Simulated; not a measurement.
# Lu2Cl2O4H4, r2SCAN +U: a self-consistent calculation at fixed positions

Program: an electronic-structure code (development build), plane waves with its own PAW datasets. The cell is strained, with displaced atoms. It was generated, and needn't be a real material.

## Input

Lengths are in Å, energies in eV and positions fractional. Keys for the starting density, mixing and convergence are left out.

```yaml
crystal:
  lattice:
    - [6.303946, 0.023706, 0.00296]
    - [0.013468, 3.544484, -0.025844]
    - [-1.716057, -0.053032, 6.444396]
  atoms:
    - { symbol: Lu, position: [0.27651, 0.250651, 0.107718] }
    - { symbol: Lu, position: [0.719194, 0.7535, 0.897115] }
    - { symbol: Cl, position: [0.224883, 0.747824, 0.421355] }
    - { symbol: Cl, position: [0.77299, 0.243734, 0.576002] }
    - { symbol: O, position: [0.108463, 0.747115, 0.907778] }
    - { symbol: O, position: [0.893819, 0.252363, 0.093345] }
    - { symbol: H, position: [0.136479, 0.754064, 0.767149] }
    - { symbol: H, position: [0.869876, 0.251709, 0.234572] }
    - { symbol: O, position: [0.539962, 0.753463, 0.162034] }
    - { symbol: O, position: [0.460259, 0.255447, 0.843644] }
    - { symbol: H, position: [0.643884, 0.751906, 0.299633] }
    - { symbol: H, position: [0.357918, 0.249781, 0.701268] }
kpoints:
  mp_grid: { grid: [3, 5, 3], shift: [0.0, 0.5, 0.0] }
magnetization:
  spin_polarized: false
scf:
  occupations: { method: fermi_dirac, width: 0.043 }
  lower_state_search: "off"
hamiltonian:
  pseudopotentials: { kind: paw }
  xc: r2scan
  hubbard:
    projectors: all-electron-ortho-atomic
    sites:
      - { species: Lu, l: f, u_eff: 1.97 }
      - { species: O, l: p, u_eff: 5.11 }
basis:
  ecutwfc: 500
```

## Result

- Free energy: -34001.5349 eV per cell, -2833.4612 eV per atom (its zero depends on the PAW datasets)
- Energy extrapolated to zero smearing: -34001.5349 eV per cell
- Valence electrons: 92
- k-points at the start of the run: 23
- Spin: not polarised

Electrons near each atom are the smooth valence density's integral over a sphere (radii in Å: Lu 1.40, Cl 1.28, O 0.95, H 0.66). The spheres may overlap, only waves up to 11 Å⁻¹ are summed, and the values aren't ionic charges.

| Atom | Electrons |
|---|---|
| Lu 1 | 22.72 |
| Lu 2 | 22.71 |
| Cl 3 | 6.26 |
| Cl 4 | 6.25 |
| O 5 | 5.95 |
| O 6 | 5.96 |
| H 7 | 0.96 |
| H 8 | 0.98 |
| O 9 | 5.96 |
| O 10 | 5.94 |
| H 11 | 1.01 |
| H 12 | 0.96 |

Eigenvalues of the Hubbard occupation matrices (for one spin):

- Lu 1 4f: 1.00 1.00 1.00 1.00 1.00 1.00 1.00
- Lu 2 4f: 1.00 1.00 1.00 1.00 1.00 1.00 1.00
- O 5 2p: 0.75 0.91 0.91
- O 6 2p: 0.76 0.90 0.91
- O 9 2p: 0.76 0.91 0.91
- O 10 2p: 0.75 0.91 0.91

Long-wave Fourier components of the smooth valence density, as its integral over the cell times exp(-iG·r), in electrons:

| h k l | d, Å | Re | Im |
|---|---|---|---|
| 0 0 1 | 6.445 | 40.1 | -0.77 |
| 1 0 0 | 6.092 | -8.20 | -0.16 |
| 1 0 -1 | 5.134 | 16.9 | 0.40 |
| 1 0 1 | 3.950 | -25.6 | -0.12 |
| 0 1 0 | 3.544 | 0.23 | 0.00 |
| 0 0 2 | 3.222 | 11.1 | -0.07 |
| 1 0 -2 | 3.209 | 25.8 | 1.55 |
| 0 1 -1 | 3.125 | 15.3 | 0.08 |
| 0 1 1 | 3.087 | -15.2 | 0.38 |
| 2 0 -1 | 3.076 | -21.1 | -1.17 |
| 1 1 0 | 3.068 | -23.5 | 0.24 |
| 1 -1 0 | 3.059 | 23.3 | 1.18 |
| 2 0 0 | 3.046 | -29.3 | -1.01 |
| 1 1 -1 | 2.937 | -19.9 | -0.75 |

This state isn't known to be the ground state.
